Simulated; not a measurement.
# O3RuLa, a composed functional: a self-consistent calculation at fixed positions

Program: an electronic-structure code (development build), plane waves with its own PAW datasets. The cell is a known structure type with other elements put in, at an estimated volume. It was generated, and needn't be a real material.

## Input

Lengths are in Å, energies in eV and positions fractional. Keys for the starting density, mixing and convergence are left out.

```yaml
crystal:
  lattice:
    - [3.908955, 0.0, 0.0]
    - [0.0, 3.908955, 0.0]
    - [0.0, 0.0, 3.908955]
  atoms:
    - { symbol: O, position: [0.5, 0.5, 0.0] }
    - { symbol: O, position: [0.0, 0.5, 0.5] }
    - { symbol: O, position: [0.5, 0.0, 0.5] }
    - { symbol: Ru, position: [0.5, 0.5, 0.5] }
    - { symbol: La, position: [0.0, 0.0, 0.0] }
kpoints:
  mp_grid: { grid: [5, 5, 5], shift: [0.5, 0.5, 0.5] }
magnetization:
  spin_polarized: false
scf:
  occupations: { method: fermi_dirac }
  lower_state_search: "off"
hamiltonian:
  pseudopotentials: { kind: paw }
  xc: { exchange: r2scan, correlation: pbesol }
basis:
  ecutwfc: 500
```

## Result

- Free energy: -13886.8135 eV per cell, -2777.3627 eV per atom (its zero depends on the PAW datasets)
- Energy extrapolated to zero smearing: -13886.7641 eV per cell
- Valence electrons: 45
- k-points at the start of the run: 10
- Spin: not polarised

Electrons near each atom are the smooth valence density's integral over a sphere (radii in Å: O 0.95, Ru 1.40, La 1.40). The spheres may overlap, only waves up to 11 Å⁻¹ are summed, and the values aren't ionic charges.

| Atom | Electrons |
|---|---|
| O 1 | 5.83 |
| O 2 | 5.83 |
| O 3 | 5.83 |
| Ru 4 | 16.16 |
| La 5 | 8.06 |

Long-wave Fourier components of the smooth valence density, as the integral over the cell of the density times exp(-iG·r), in electrons:

| h k l | d, Å | Re | Im |
|---|---|---|---|
| 0 0 1 | 3.909 | -11.0 | 0.00 |
| 0 1 0 | 3.909 | -11.0 | 0.00 |
| 1 0 0 | 3.909 | -11.0 | 0.00 |
| 0 1 1 | 2.764 | 7.99 | 0.00 |
| 0 1 -1 | 2.764 | 7.99 | 0.00 |
| 1 0 1 | 2.764 | 7.99 | 0.00 |
| 1 0 -1 | 2.764 | 7.99 | 0.00 |
| 1 1 0 | 2.764 | 7.99 | 0.00 |
| 1 -1 0 | 2.764 | 7.99 | 0.00 |
| 1 1 1 | 2.257 | 5.79 | 0.00 |
| 1 1 -1 | 2.257 | 5.79 | 0.00 |
| 1 -1 1 | 2.257 | 5.79 | 0.00 |
| 1 -1 -1 | 2.257 | 5.79 | 0.00 |
| 0 0 2 | 1.954 | 15.6 | 0.00 |

This state isn't known to be the ground state.
